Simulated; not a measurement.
# O2Pd2F, ωPBEh: a self-consistent calculation at fixed positions

Program: an electronic-structure code (development build), plane waves with its own PAW datasets. The cell is a crystal's, with a point defect. It was generated, and needn't be a real material.

## Input

Lengths are in Å, energies in eV and positions fractional. Keys for the starting density, mixing and convergence are left out.

```yaml
crystal:
  lattice:
    - [3.312014, -0.021781, 0.0048]
    - [-0.021781, 3.246644, -0.009602]
    - [0.008439, -0.016884, 5.459948]
  atoms:
    - { symbol: O, position: [0.977774, 0.961855, 0.189762] }
    - { symbol: O, position: [0.007113, 0.999174, 0.775345] }
    - { symbol: Pd, position: [0.516073, 0.9699, 0.007781], spin: 1.0 }
    - { symbol: Pd, position: [0.002557, 0.46456, 0.488385], spin: 1.0 }
    - { symbol: F, position: [0.004863, 0.580589, 0.071572] }
kpoints:
  mp_grid: { grid: [5, 6, 4], shift: [0, 0, 0] }
magnetization:
  spin_polarized: true
scf:
  occupations: { method: gaussian, width: 0.0107 }
hamiltonian:
  pseudopotentials: { kind: paw }
  xc: wpbeh
basis:
  ecutwfc: 420
```

## Result

- Free energy: -15876.9260 eV per cell, -3175.3852 eV per atom (its zero depends on the PAW datasets)
- Energy extrapolated to zero smearing: -15876.9260 eV per cell
- Valence electrons: 55
- k-points at the start of the run: 62
- Spin: collinear
- Total spin moment of the cell: about 1.0 μB

Electrons near each atom are the smooth valence density's integral over a sphere (radii in Å: O 0.95, Pd 1.40, F 0.96). The spheres may overlap, only waves up to 11 Å⁻¹ are summed, and the values aren't ionic charges. The spin moments are the program's own, from other spheres that don't overlap.

| Atom | Electrons | Spin moment, μB |
|---|---|---|
| O 1 | 5.92 | 0.03 |
| O 2 | 5.61 | 0.17 |
| Pd 3 | 17.93 | 0.03 |
| Pd 4 | 17.06 | 0.64 |
| F 5 | 6.94 | 0.04 |

Long-wave Fourier components of the smooth valence density, as its integral over the cell times exp(-iG·r), in electrons:

| h k l | d, Å | Re | Im |
|---|---|---|---|
| 0 0 1 | 5.460 | 8.57 | -4.15 |
| 1 0 0 | 3.312 | 14.7 | 1.33 |
| 0 1 0 | 3.246 | 4.08 | 3.22 |
| 1 0 1 | 2.835 | -14.6 | -0.69 |
| 1 0 -1 | 2.828 | -16.0 | 3.37 |
| 0 1 -1 | 2.798 | 17.7 | 4.32 |
| 0 1 1 | 2.783 | 21.2 | 9.57 |
| 0 0 2 | 2.730 | 17.7 | -4.86 |
| 1 -1 0 | 2.334 | -14.5 | 2.24 |
| 1 1 0 | 2.303 | -14.9 | 0.77 |
| 1 -1 1 | 2.151 | -2.20 | 1.42 |
| 1 -1 -1 | 2.141 | -0.93 | -4.22 |
| 1 1 -1 | 2.124 | -3.69 | 0.25 |
| 1 1 1 | 2.120 | 0.13 | 6.19 |

This state isn't known to be the ground state.
